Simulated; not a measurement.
# EuH4, PBE: a self-consistent calculation at fixed positions

Program: an electronic-structure code (development build), plane waves with its own PAW datasets. The system is an isolated atom, molecule or cluster in a periodic box.

## Input

Lengths are in Å, energies in eV and positions fractional. Keys for the starting density, mixing and convergence are left out.

```yaml
crystal:
  lattice:
    - [12.903263, 0.0, 0.0]
    - [0.0, 12.766113, 0.0]
    - [0.0, 0.0, 12.891936]
  atoms:
    - { symbol: Eu, position: [0.525873089, 0.541171474, 0.470717334], spin: 7 }
    - { symbol: H, position: [0.528833059, 0.3751395, 0.425541065] }
    - { symbol: H, position: [0.371152112, 0.597903463, 0.446838055] }
    - { symbol: H, position: [0.628847888, 0.6248605, 0.371478208] }
    - { symbol: H, position: [0.56628569, 0.557493327, 0.628521792] }
kpoints:
  mp_grid: { grid: [1, 1, 1], shift: [0.0, 0.0, 0.0] }
magnetization:
  spin_polarized: true
scf:
  occupations: { method: methfessel_paxton, width: 0.1189 }
hamiltonian:
  pseudopotentials: { kind: paw }
  xc: pbe
basis:
  ecutwfc: 420
```

## Result

- Free energy: -8824.7615 eV per cell, -1764.9523 eV per atom (its zero depends on the PAW datasets)
- Energy extrapolated to zero smearing: -8824.7525 eV per cell
- Valence electrons: 21
- k-points at the start of the run: 1
- Spin: collinear
- Total spin moment of the cell: about 5.0 μB

Electrons near each atom are the smooth valence density's integral over a sphere (radii in Å: Eu 1.40, H 0.66). The spheres may overlap, only waves up to 11 Å⁻¹ are summed, and the values aren't ionic charges. The spin moments are the program's own, from other spheres that don't overlap.

| Atom | Electrons | Spin moment, μB |
|---|---|---|
| Eu 1 | 14.69 | 6.10 |
| H 2 | 0.57 | -0.29 |
| H 3 | 0.58 | -0.26 |
| H 4 | 0.59 | -0.26 |
| H 5 | 0.59 | -0.24 |

Long-wave Fourier components of the smooth valence density, as its integral over the cell times exp(-iG·r), in electrons:

| h k l | d, Å | Re | Im |
|---|---|---|---|
| 1 0 0 | 12.903 | -19.2 | 3.21 |
| 0 0 1 | 12.892 | -19.1 | -3.77 |
| 0 1 0 | 12.766 | -18.8 | 5.09 |
| 1 0 1 | 9.120 | 18.2 | 0.61 |
| 1 0 -1 | 9.120 | 17.1 | -5.98 |
| 1 1 0 | 9.075 | 16.6 | -7.24 |
| 1 -1 0 | 9.075 | 18.1 | 1.54 |
| 0 1 1 | 9.071 | 18.1 | -1.39 |
| 0 1 -1 | 9.071 | 16.4 | -7.67 |
| 1 1 1 | 7.421 | -16.4 | 3.79 |
| 1 1 -1 | 7.421 | -14.5 | 8.98 |
| 1 -1 1 | 7.421 | -16.3 | -4.53 |
| 1 -1 -1 | 7.421 | -16.8 | 1.44 |
| 2 0 0 | 6.452 | 15.0 | -5.73 |

This state isn't known to be the ground state.
